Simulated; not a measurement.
# Bi5O3OsK2Cl4, r2SCAN: a self-consistent calculation at fixed positions

Program: an electronic-structure code (development build), plane waves with its own PAW datasets. The cell is a stack of two films. It was generated, and needn't be a real material.

## Input

Lengths are in Å, energies in eV and positions fractional. Keys for the starting density, mixing and convergence are left out.

```yaml
crystal:
  lattice:
    - [6.384703, -0.040531, -0.019251]
    - [-2.957693, -5.492936, -0.054958]
    - [-0.034214, 0.128838, 11.266746]
  atoms:
    - { symbol: Bi, position: [0.519034, 0.949966, 0.113587] }
    - { symbol: Bi, position: [0.167061, 0.28452, 0.103473] }
    - { symbol: Bi, position: [0.836123, 0.099366, 0.32095] }
    - { symbol: Bi, position: [0.347284, 0.116568, 0.318794] }
    - { symbol: Bi, position: [0.35789, 0.636378, 0.326483] }
    - { symbol: O, position: [0.855564, 0.617919, 0.10791] }
    - { symbol: Os, position: [0.279261, 0.589443, 0.732923] }
    - { symbol: O, position: [0.155098, 0.692134, 0.856945] }
    - { symbol: O, position: [0.39607, 0.437639, 0.625685] }
    - { symbol: K, position: [0.934916, 0.929944, 0.602408] }
    - { symbol: K, position: [0.611571, 0.218, 0.863357] }
    - { symbol: Cl, position: [0.58524, 0.720233, 0.864572] }
    - { symbol: Cl, position: [0.121574, 0.241105, 0.858008] }
    - { symbol: Cl, position: [0.930883, 0.415879, 0.616795] }
    - { symbol: Cl, position: [0.396969, 0.890251, 0.616407] }
kpoints:
  mp_grid: { grid: [3, 3, 2], shift: [0.0, 0.5, 0.0] }
magnetization:
  spin_polarized: false
scf:
  occupations: { method: methfessel_paxton, width: 0.2425 }
  lower_state_search: "off"
hamiltonian:
  pseudopotentials: { kind: paw }
  xc: r2scan
basis:
  ecutwfc: 500
```

## Result

- Free energy: -82576.0283 eV per cell, -5505.0686 eV per atom (its zero depends on the PAW datasets)
- Energy extrapolated to zero smearing: -82576.0338 eV per cell
- Valence electrons: 155
- k-points at the start of the run: 10
- Spin: not polarised

Electrons near each atom are the smooth valence density's integral over a sphere (radii in Å: Bi 1.40, O 0.95, Os 1.40, K 1.40, Cl 1.28). The spheres may overlap, only waves up to 11 Å⁻¹ are summed, and the values aren't ionic charges.

| Atom | Electrons |
|---|---|
| Bi 1 | 12.79 |
| Bi 2 | 12.66 |
| Bi 3 | 12.87 |
| Bi 4 | 12.89 |
| Bi 5 | 12.84 |
| O 6 | 5.27 |
| Os 7 | 15.55 |
| O 8 | 5.57 |
| O 9 | 5.56 |
| K 10 | 7.82 |
| K 11 | 7.83 |
| Cl 12 | 6.36 |
| Cl 13 | 6.31 |
| Cl 14 | 6.31 |
| Cl 15 | 6.45 |

Long-wave Fourier components of the smooth valence density, as its integral over the cell times exp(-iG·r), in electrons:

| h k l | d, Å | Re | Im |
|---|---|---|---|
| 0 0 1 | 11.264 | 3.36 | -5.23 |
| 1 0 0 | 5.640 | -13.5 | -28.9 |
| 0 0 2 | 5.632 | -30.4 | -3.47 |
| 0 1 0 | 5.511 | 3.78 | -3.30 |
| 1 -1 0 | 5.407 | -10.0 | 35.4 |
| 1 0 -1 | 5.076 | -6.89 | -3.50 |
| 1 0 1 | 5.011 | 2.44 | 7.94 |
| 0 1 -1 | 4.995 | 11.6 | 20.0 |
| 0 1 1 | 4.906 | -15.1 | -28.3 |
| 1 -1 1 | 4.888 | -3.05 | -4.79 |
| 1 -1 -1 | 4.861 | -2.16 | 2.30 |
| 1 0 -2 | 4.018 | 8.47 | 23.0 |
| 0 1 -2 | 3.985 | 0.42 | -6.19 |
| 1 0 2 | 3.954 | 8.12 | 7.50 |

This state isn't known to be the ground state.
